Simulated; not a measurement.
# Ba2Cu3Br2O4, PBE +U: a self-consistent calculation at fixed positions

Program: an electronic-structure code (development build), plane waves with its own PAW datasets. The cell is strained, with displaced atoms. It was generated, and needn't be a real material.

## Input

Lengths are in Å, energies in eV and positions fractional. Keys for the starting density, mixing and convergence are left out.

```yaml
crystal:
  lattice:
    - [0.006551, 5.657506, -0.009007]
    - [5.608467, 0.006551, -0.025834]
    - [2.841455, 2.843863, -7.457322]
  atoms:
    - { symbol: Ba, position: [0.3703, 0.36364, 0.274302], spin: 0.0 }
    - { symbol: Ba, position: [0.617689, 0.628845, 0.73985], spin: 0.0 }
    - { symbol: Cu, position: [0.503239, 0.994273, 0.000472], spin: 1.0 }
    - { symbol: Cu, position: [0.993905, 0.507537, 0.005581], spin: -1.0 }
    - { symbol: Cu, position: [0.992237, 0.001303, 0.004077], spin: 1.0 }
    - { symbol: Br, position: [0.755537, 0.251244, 0.496835], spin: 0.0 }
    - { symbol: Br, position: [0.250393, 0.749544, 0.489682], spin: 0.0 }
    - { symbol: O, position: [0.244017, 0.262422, 0.993896], spin: 0.0 }
    - { symbol: O, position: [0.250119, 0.750808, 0.001151], spin: 0.0 }
    - { symbol: O, position: [0.749807, 0.734097, 0.008747], spin: 0.0 }
    - { symbol: O, position: [0.744687, 0.254351, 0.998858], spin: 0.0 }
kpoints:
  mp_grid: { grid: [4, 4, 3], shift: [0.0, 0.5, 0.0] }
magnetization:
  spin_polarized: true
scf:
  occupations: { method: fermi_dirac, width: 0.0188 }
  lower_state_search: "off"
hamiltonian:
  pseudopotentials: { kind: paw }
  xc: pbe
  hubbard:
    projectors: all-electron-ortho-atomic
    sites: [{ species: Cu, l: d, u: 6.63, j: 0.45 }]
basis:
  ecutwfc: 420
```

## Result

- Free energy: -39613.1737 eV per cell, -3601.1976 eV per atom (its zero depends on the PAW datasets)
- Energy extrapolated to zero smearing: -39613.1736 eV per cell
- Valence electrons: 115
- k-points at the start of the run: 24
- Spin: collinear
- Total spin moment of the cell: about 1.0 μB

Electrons near each atom are the smooth valence density's integral over a sphere (radii in Å: Ba 1.40, Cu 1.40, Br 1.40, O 0.95). The spheres may overlap, only waves up to 11 Å⁻¹ are summed, and the values aren't ionic charges. The spin moments are the program's own, from other spheres that don't overlap.

| Atom | Electrons | Spin moment, μB |
|---|---|---|
| Ba 1 | 7.35 | 0.00 |
| Ba 2 | 7.34 | 0.00 |
| Cu 3 | 18.66 | 0.52 |
| Cu 4 | 18.95 | -0.54 |
| Cu 5 | 18.72 | 0.61 |
| Br 6 | 6.12 | 0.00 |
| Br 7 | 6.12 | 0.00 |
| O 8 | 5.62 | 0.11 |
| O 9 | 5.64 | 0.08 |
| O 10 | 5.66 | 0.09 |
| O 11 | 5.63 | 0.09 |

Long-wave Fourier components of the smooth valence density, as its integral over the cell times exp(-iG·r), in electrons:

| h k l | d, Å | Re | Im |
|---|---|---|---|
| 0 0 1 | 7.440 | 63.1 | -1.69 |
| 1 0 1 | 5.294 | 8.82 | 0.89 |
| 1 0 0 | 5.283 | 7.71 | 1.46 |
| 0 1 1 | 5.264 | 8.07 | 1.57 |
| 0 1 0 | 5.232 | 6.97 | 1.05 |
| 1 1 1 | 3.987 | -14.2 | 0.50 |
| 1 -1 0 | 3.978 | -14.2 | 0.49 |
| 1 0 2 | 3.735 | 25.1 | -0.50 |
| 0 1 2 | 3.732 | 23.2 | 0.83 |
| 1 0 -1 | 3.724 | 22.6 | 3.17 |
| 0 0 2 | 3.720 | 65.7 | -0.63 |
| 0 1 -1 | 3.699 | 21.5 | 1.57 |
| 1 1 2 | 3.527 | -9.35 | 1.30 |
| 1 -1 -1 | 3.514 | -8.22 | -0.38 |

This state isn't known to be the ground state.
